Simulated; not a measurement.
# F6MnRb2Na, a composed functional: a self-consistent calculation at fixed positions

Program: an electronic-structure code (development build), plane waves with its own PAW datasets. The cell is strained, with displaced atoms. It was generated, and needn't be a real material.

## Input

Lengths are in Å, energies in eV and positions fractional. Keys for the starting density, mixing and convergence are left out.

```yaml
crystal:
  lattice:
    - [0.115732, 5.722618, 0.065415]
    - [5.841432, 0.115732, -0.021057]
    - [2.993997, 2.871289, -4.259669]
  atoms:
    - { symbol: F, position: [0.234696, 0.236849, 0.525162] }
    - { symbol: F, position: [0.777795, 0.754712, 0.432348] }
    - { symbol: Mn, position: [0.99982, 0.990253, 0.020582] }
    - { symbol: Rb, position: [0.734933, 0.246678, 0.507804] }
    - { symbol: Rb, position: [0.232322, 0.741027, 0.491391] }
    - { symbol: F, position: [0.206289, 0.174838, 0.024384] }
    - { symbol: F, position: [0.219966, 0.778988, 0.98821] }
    - { symbol: F, position: [0.766535, 0.766065, 0.015542] }
    - { symbol: F, position: [0.761944, 0.217669, 0.009115] }
    - { symbol: Na, position: [0.504351, 0.502777, 0.985773] }
kpoints:
  mp_grid: { grid: [4, 4, 4], shift: [0.5, 0.5, 0.5] }
magnetization:
  spin_polarized: false
scf:
  occupations: { method: fermi_dirac }
  lower_state_search: "off"
hamiltonian:
  pseudopotentials: { kind: paw }
  xc: { exchange: r2scan, correlation: pbe }
basis:
  ecutwfc: 500
```

## Result

- Free energy: -16815.5736 eV per cell, -1681.5574 eV per atom (its zero depends on the PAW datasets)
- Energy extrapolated to zero smearing: -16815.3974 eV per cell
- Valence electrons: 84
- k-points at the start of the run: 32
- Spin: not polarised

Electrons near each atom are the smooth valence density's integral over a sphere (radii in Å: F 0.96, Mn 1.40, Rb 1.40, Na 1.40). The spheres may overlap, only waves up to 11 Å⁻¹ are summed, and the values aren't ionic charges.

| Atom | Electrons |
|---|---|
| F 1 | 6.75 |
| F 2 | 6.83 |
| Mn 3 | 16.89 |
| Rb 4 | 7.50 |
| Rb 5 | 7.50 |
| F 6 | 6.89 |
| F 7 | 6.84 |
| F 8 | 6.78 |
| F 9 | 6.79 |
| Na 10 | 8.40 |

Long-wave Fourier components of the smooth valence density, as the integral over the cell of the density times exp(-iG·r), in electrons:

| h k l | d, Å | Re | Im |
|---|---|---|---|
| 0 1 1 | 4.841 | 13.6 | -0.52 |
| 1 0 0 | 4.806 | 10.8 | 0.52 |
| 0 1 0 | 4.806 | 11.4 | 1.60 |
| 1 0 1 | 4.706 | 10.5 | -1.67 |
| 0 0 1 | 4.281 | 20.7 | -4.03 |
| 1 1 1 | 4.170 | 21.7 | -1.31 |
| 1 -1 0 | 4.005 | 20.7 | -4.10 |
| 1 1 0 | 3.003 | 15.8 | -0.23 |
| 1 1 2 | 2.971 | 15.7 | -1.78 |
| 1 -1 -1 | 2.957 | 15.1 | 2.47 |
| 0 2 1 | 2.919 | 15.8 | 0.34 |
| 1 -1 1 | 2.894 | 14.2 | -4.54 |
| 2 0 1 | 2.859 | 14.6 | -0.55 |
| 1 0 -1 | 2.577 | 1.96 | 3.20 |

This state isn't known to be the ground state. Spin polarisation was switched off, and a magnetic state may lie much lower.
